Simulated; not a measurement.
# Cr8As4, PBE: a self-consistent calculation at fixed positions

Program: an electronic-structure code (development build), plane waves with its own PAW datasets. The cell is disordered. It was generated, and needn't be a real material.

## Input

Lengths are in Å, energies in eV and positions fractional. Keys for the starting density, mixing and convergence are left out.

```yaml
crystal:
  lattice:
    - [6.521695, 0.943702, -0.280201]
    - [-1.27814, 5.189273, 0.03898]
    - [-0.266888, -0.316489, 4.941394]
  atoms:
    - { symbol: Cr, position: [0.256772, 0.025344, 0.980907] }
    - { symbol: Cr, position: [0.028285, 0.639587, 0.55184] }
    - { symbol: Cr, position: [0.752242, 0.301064, 0.346004] }
    - { symbol: Cr, position: [0.394803, 0.069855, 0.481972] }
    - { symbol: Cr, position: [0.87129, 0.914667, 0.887139] }
    - { symbol: Cr, position: [0.334069, 0.449869, 0.778829] }
    - { symbol: Cr, position: [0.690302, 0.3103, 0.837786] }
    - { symbol: Cr, position: [0.033532, 0.527588, 0.048731] }
    - { symbol: As, position: [0.367964, 0.466213, 0.269612] }
    - { symbol: As, position: [0.573717, 0.803617, 0.123629] }
    - { symbol: As, position: [0.030474, 0.038787, 0.340314] }
    - { symbol: As, position: [0.58971, 0.717256, 0.577093] }
kpoints:
  mp_grid: { grid: [3, 4, 4], shift: [0.0, 0.0, 0.5] }
magnetization:
  spin_polarized: false
scf:
  occupations: { method: fermi_dirac }
  lower_state_search: "off"
hamiltonian:
  pseudopotentials: { kind: paw }
  xc: pbe
basis:
  ecutwfc: 420
```

## Result

- Free energy: -46437.6866 eV per cell, -3869.8072 eV per atom (its zero depends on the PAW datasets)
- Energy extrapolated to zero smearing: -46437.4176 eV per cell
- Valence electrons: 172
- k-points at the start of the run: 24
- Spin: not polarised

Electrons near each atom are the smooth valence density's integral over a sphere (radii in Å: Cr 1.40, As 1.40). The spheres may overlap, only waves up to 11 Å⁻¹ are summed, and the values aren't ionic charges.

| Atom | Electrons |
|---|---|
| Cr 1 | 13.48 |
| Cr 2 | 13.51 |
| Cr 3 | 13.51 |
| Cr 4 | 13.77 |
| Cr 5 | 13.71 |
| Cr 6 | 13.80 |
| Cr 7 | 13.48 |
| Cr 8 | 13.54 |
| As 9 | 14.75 |
| As 10 | 14.52 |
| As 11 | 14.44 |
| As 12 | 14.73 |

Long-wave Fourier components of the smooth valence density, as the integral over the cell of the density times exp(-iG·r), in electrons:

| h k l | d, Å | Re | Im |
|---|---|---|---|
| 1 0 0 | 6.524 | -7.09 | -1.97 |
| 0 1 0 | 5.311 | -4.57 | 2.93 |
| 0 0 1 | 4.925 | 0.16 | -6.07 |
| 1 -1 0 | 4.344 | 8.33 | -0.65 |
| 1 0 -1 | 4.155 | 11.7 | 1.46 |
| 1 1 0 | 3.926 | 1.54 | 4.37 |
| 1 0 1 | 3.739 | 2.08 | -2.63 |
| 0 1 -1 | 3.710 | 7.30 | 6.04 |
| 0 1 1 | 3.520 | -2.41 | -4.78 |
| 1 -1 -1 | 3.307 | -6.56 | 5.16 |
| 2 0 0 | 3.262 | 8.19 | 3.75 |
| 1 1 -1 | 3.240 | 12.0 | 7.09 |
| 1 -1 1 | 3.211 | 8.86 | 7.79 |
| 1 1 1 | 2.924 | -15.9 | 0.16 |

This state isn't known to be the ground state. Spin polarisation was switched off, and a magnetic state may lie much lower.
